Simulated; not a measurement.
# Hg2Ir2, a composed functional: a self-consistent calculation at fixed positions

Program: an electronic-structure code (development build), plane waves with its own PAW datasets. The cell is a known structure type with other elements put in, at an estimated volume. It was generated, and needn't be a real material.

## Input

Lengths are in Å, energies in eV and positions fractional. Keys for the starting density, mixing and convergence are left out.

```yaml
crystal:
  lattice:
    - [3.830538, 0.0, 0.0]
    - [-1.915269, 3.317344, 0.0]
    - [0.0, 0.0, 5.339538]
  atoms:
    - { symbol: Hg, position: [0.3333, 0.6667, 0.25] }
    - { symbol: Hg, position: [0.6666, 0.3333, 0.75] }
    - { symbol: Ir, position: [0.0, 0.0, 0.0] }
    - { symbol: Ir, position: [0.0, 0.0, 0.5] }
kpoints:
  mp_grid: { grid: [5, 5, 4], shift: [0.0, 0.0, 0.5] }
magnetization:
  spin_polarized: false
scf:
  occupations: { method: fermi_dirac, width: 0.0137 }
  lower_state_search: "off"
hamiltonian:
  pseudopotentials: { kind: paw }
  xc: { exchange: slater, correlation: pbe }
basis:
  ecutwfc: 420
```

## Result

- Free energy: -50000.1392 eV per cell, -12500.0348 eV per atom (its zero depends on the PAW datasets)
- Energy extrapolated to zero smearing: -50000.1369 eV per cell
- Valence electrons: 74
- k-points at the start of the run: 18
- Spin: not polarised

Electrons near each atom are the smooth valence density's integral over a sphere (radii in Å: Hg 1.40, Ir 1.40). The spheres may overlap, only waves up to 11 Å⁻¹ are summed, and the values aren't ionic charges.

| Atom | Electrons |
|---|---|
| Hg 1 | 19.06 |
| Hg 2 | 19.06 |
| Ir 3 | 16.25 |
| Ir 4 | 16.25 |

Long-wave Fourier components of the smooth valence density, as its integral over the cell times exp(-iG·r), in electrons:

| h k l | d, Å | Re | Im |
|---|---|---|---|
| 0 1 0 | 3.317 | 8.26 | 0.00 |
| 1 0 0 | 3.317 | 8.25 | 0.00 |
| 1 -1 0 | 3.317 | 8.25 | 0.00 |
| 0 1 1 | 2.818 | 20.3 | 0.00 |
| 0 1 -1 | 2.818 | -20.3 | 0.00 |
| 1 0 1 | 2.818 | -20.3 | -0.01 |
| 1 0 -1 | 2.818 | 20.3 | 0.01 |
| 1 -1 1 | 2.818 | 20.3 | 0.01 |
| 1 -1 -1 | 2.818 | -20.3 | -0.01 |
| 0 0 2 | 2.670 | -4.82 | 0.00 |
| 0 1 2 | 2.080 | 20.3 | 0.00 |
| 0 1 -2 | 2.080 | 20.3 | 0.00 |
| 1 0 2 | 2.080 | 20.3 | 0.00 |
| 1 0 -2 | 2.080 | 20.3 | 0.00 |

This state isn't known to be the ground state.
